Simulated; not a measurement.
# Sb4C2Se4, r2SCAN: a self-consistent calculation at fixed positions

Program: an electronic-structure code (development build), plane waves with its own PAW datasets. The cell is a known structure type with other elements put in, at an estimated volume. It was generated, and needn't be a real material.

## Input

Lengths are in Å, energies in eV and positions fractional. Keys for the starting density, mixing and convergence are left out.

```yaml
crystal:
  lattice:
    - [0.0, 3.923331, 0.0]
    - [5.326573, -1.961665, 0.0]
    - [-0.046735, 1.961665, -11.194862]
  atoms:
    - { symbol: Sb, position: [0.9548, 0.7341, 0.8245] }
    - { symbol: Sb, position: [0.0452, 0.2659, 0.1755] }
    - { symbol: Sb, position: [0.8119, 0.2259, 0.6021] }
    - { symbol: Sb, position: [0.1881, 0.7741, 0.3979] }
    - { symbol: C, position: [0.3942, 0.7728, 0.9844] }
    - { symbol: C, position: [0.6058, 0.2272, 0.0156] }
    - { symbol: Se, position: [0.2114, 0.1852, 0.7624] }
    - { symbol: Se, position: [0.7886, 0.8148, 0.2376] }
    - { symbol: Se, position: [0.5937, 0.779, 0.5916] }
    - { symbol: Se, position: [0.4063, 0.221, 0.4084] }
kpoints:
  mp_grid: { grid: [5, 4, 2], shift: [0.0, 0.0, 0.0] }
magnetization:
  spin_polarized: false
scf:
  occupations: { method: fermi_dirac }
  lower_state_search: "off"
hamiltonian:
  pseudopotentials: { kind: paw }
  xc: r2scan
basis:
  ecutwfc: 500
```

## Result

- Free energy: -48401.5681 eV per cell, -4840.1568 eV per atom (its zero depends on the PAW datasets)
- Energy extrapolated to zero smearing: -48401.4677 eV per cell
- Valence electrons: 132
- k-points at the start of the run: 22
- Spin: not polarised

Electrons near each atom are the smooth valence density's integral over a sphere (radii in Å: Sb 1.40, C 1.06, Se 1.40). The spheres may overlap, only waves up to 11 Å⁻¹ are summed, and the values aren't ionic charges.

| Atom | Electrons |
|---|---|
| Sb 1 | 12.91 |
| Sb 2 | 12.91 |
| Sb 3 | 13.13 |
| Sb 4 | 13.13 |
| C 5 | 3.02 |
| C 6 | 3.02 |
| Se 7 | 15.14 |
| Se 8 | 15.14 |
| Se 9 | 15.19 |
| Se 10 | 15.19 |

Long-wave Fourier components of the smooth valence density, as its integral over the cell times exp(-iG·r), in electrons:

| h k l | d, Å | Re | Im |
|---|---|---|---|
| 0 0 1 | 11.195 | -25.8 | 0.00 |
| 0 0 2 | 5.597 | -17.3 | 0.00 |
| 0 1 0 | 5.327 | 18.2 | 0.00 |
| 0 1 -1 | 4.818 | -8.92 | 0.00 |
| 0 1 1 | 4.802 | -3.63 | 0.00 |
| 0 1 -2 | 3.867 | 6.78 | 0.00 |
| 0 1 2 | 3.851 | -16.6 | 0.00 |
| 0 0 3 | 3.732 | -9.74 | 0.00 |
| 1 0 0 | 3.634 | 8.61 | 0.00 |
| 1 -1 1 | 3.634 | 8.62 | 0.00 |
| 1 0 1 | 3.632 | 15.9 | 0.00 |
| 1 -1 0 | 3.632 | 15.9 | 0.00 |
| 1 0 -1 | 3.304 | 14.6 | 0.00 |
| 1 -1 2 | 3.304 | 14.6 | 0.00 |

This state isn't known to be the ground state.
